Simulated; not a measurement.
# Rh4ClSb2, PBE with spin-orbit coupling: a self-consistent calculation at fixed positions

Program: an electronic-structure code (development build), plane waves with its own PAW datasets. The cell is a known structure type with other elements put in, at an estimated volume. It was generated, and needn't be a real material.

## Input

Lengths are in Å, energies in eV and positions fractional. Keys for the starting density, mixing and convergence are left out.

```yaml
crystal:
  lattice:
    - [0.0, 4.323916, 0.0]
    - [4.323916, 0.0, 0.0]
    - [2.161958, 2.161958, -7.554141]
  atoms:
    - { symbol: Rh, position: [0.5, 0.0, 0.0], spin: 1, spin_axis: [0.26529, 0.26529, -0.92695] }
    - { symbol: Rh, position: [0.0, 0.5, 0.0], spin: 1, spin_axis: [0.26529, 0.26529, -0.92695] }
    - { symbol: Rh, position: [0.3332, 0.3332, 0.3336], spin: 1, spin_axis: [0.26529, 0.26529, -0.92695] }
    - { symbol: Rh, position: [0.6668, 0.6668, 0.6664], spin: 1, spin_axis: [0.26529, 0.26529, -0.92695] }
    - { symbol: Cl, position: [0.5, 0.5, 0.0] }
    - { symbol: Sb, position: [0.1387, 0.1387, 0.7226] }
    - { symbol: Sb, position: [0.8613, 0.8613, 0.2774] }
kpoints:
  mp_grid: { grid: [4, 4, 3], shift: [0.0, 0.0, 0.0] }
magnetization:
  noncollinear: true
  spin_orbit: true
scf:
  occupations: { method: cold, width: 0.0331 }
hamiltonian:
  pseudopotentials: { kind: paw_fr }
  xc: pbe
basis:
  ecutwfc: 420
```

## Result

- Free energy: -39667.9416 eV per cell, -5666.8488 eV per atom (its zero depends on the PAW datasets)
- Energy extrapolated to zero smearing: -39667.9418 eV per cell
- Valence electrons: 105
- k-points at the start of the run: 17
- Spin: spinor wavefunctions, with every site's spin moment under 0.01 μB

Electrons near each atom are the smooth valence density's integral over a sphere (radii in Å: Rh 1.40, Cl 1.28, Sb 1.40). The spheres may overlap, only waves up to 11 Å⁻¹ are summed, and the values aren't ionic charges.

| Atom | Electrons |
|---|---|
| Rh 1 | 16.53 |
| Rh 2 | 16.53 |
| Rh 3 | 15.92 |
| Rh 4 | 15.92 |
| Cl 5 | 7.08 |
| Sb 6 | 12.93 |
| Sb 7 | 12.93 |

Long-wave Fourier components of the smooth valence density, as its integral over the cell times exp(-iG·r), in electrons:

| h k l | d, Å | Re | Im |
|---|---|---|---|
| 0 0 1 | 7.554 | 17.1 | 0.00 |
| 0 1 0 | 4.157 | -3.73 | 0.00 |
| 0 1 1 | 4.157 | -3.73 | 0.00 |
| 1 0 0 | 4.157 | -3.73 | 0.00 |
| 1 0 1 | 4.157 | -3.73 | 0.00 |
| 0 0 2 | 3.777 | -2.61 | 0.00 |
| 0 1 2 | 3.281 | 2.91 | 0.00 |
| 0 1 -1 | 3.281 | 2.91 | 0.00 |
| 1 0 2 | 3.281 | 2.91 | 0.00 |
| 1 0 -1 | 3.281 | 2.91 | 0.00 |
| 1 1 1 | 3.058 | 21.2 | 0.00 |
| 1 -1 0 | 3.058 | 21.2 | 0.00 |
| 1 1 0 | 2.834 | -30.4 | 0.00 |
| 1 1 2 | 2.834 | -30.4 | 0.00 |

This state isn't known to be the ground state.
